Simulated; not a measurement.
# Br2H2Sr2, r2SCAN: a self-consistent calculation at fixed positions

Program: an electronic-structure code (development build), plane waves with its own PAW datasets. The cell is a known structure type with other elements put in, then strained and with its atoms displaced. It was generated, and needn't be a real material.

## Input

Lengths are in Å, energies in eV and positions fractional. Keys for the starting density, mixing and convergence are left out.

```yaml
crystal:
  lattice:
    - [3.974811, -0.02162, -0.009552]
    - [-0.02162, 3.97638, -0.015382]
    - [-0.016989, -0.027358, 7.072318]
  atoms:
    - { symbol: Br, position: [0.220192, 0.285351, 0.652314] }
    - { symbol: Br, position: [0.746804, 0.763079, 0.344646] }
    - { symbol: H, position: [0.778576, 0.205911, 0.976432] }
    - { symbol: H, position: [0.270527, 0.739255, 0.015645] }
    - { symbol: Sr, position: [0.196154, 0.264676, 0.195886] }
    - { symbol: Sr, position: [0.701517, 0.748326, 0.813703] }
kpoints:
  mp_grid: { grid: [5, 5, 3], shift: [0.5, 0.5, 0.0] }
magnetization:
  spin_polarized: false
scf:
  occupations: { method: fermi_dirac }
  lower_state_search: "off"
hamiltonian:
  pseudopotentials: { kind: paw }
  xc: r2scan
basis:
  ecutwfc: 500
```

## Result

- Free energy: -12736.5353 eV per cell, -2122.7559 eV per atom (its zero depends on the PAW datasets)
- Energy extrapolated to zero smearing: -12736.5353 eV per cell
- Valence electrons: 36
- k-points at the start of the run: 38
- Spin: not polarised

Electrons near each atom are the smooth valence density's integral over a sphere (radii in Å: Br 1.40, H 0.66, Sr 1.40). The spheres may overlap, only waves up to 11 Å⁻¹ are summed, and the values aren't ionic charges.

| Atom | Electrons |
|---|---|
| Br 1 | 6.24 |
| Br 2 | 6.25 |
| H 3 | 0.70 |
| H 4 | 0.70 |
| Sr 5 | 8.11 |
| Sr 6 | 8.13 |

Long-wave Fourier components of the smooth valence density, as the integral over the cell of the density times exp(-iG·r), in electrons:

| h k l | d, Å | Re | Im |
|---|---|---|---|
| 0 0 1 | 7.072 | 1.25 | -0.19 |
| 0 1 0 | 3.976 | -1.04 | 0.15 |
| 1 0 0 | 3.975 | 0.97 | 0.13 |
| 0 0 2 | 3.536 | -9.03 | 0.53 |
| 0 1 -1 | 3.478 | 4.20 | 0.85 |
| 1 0 -1 | 3.472 | 3.48 | 2.89 |
| 1 0 1 | 3.458 | -4.16 | -2.22 |
| 0 1 1 | 3.454 | -3.59 | -0.11 |
| 1 -1 0 | 2.826 | 11.5 | 4.83 |
| 1 1 0 | 2.796 | -11.6 | -2.05 |
| 0 1 -2 | 2.653 | 9.67 | -0.66 |
| 1 0 -2 | 2.648 | 9.25 | 2.19 |
| 1 0 2 | 2.635 | -9.75 | -1.87 |
| 0 1 2 | 2.632 | -8.37 | 1.12 |

This state isn't known to be the ground state.
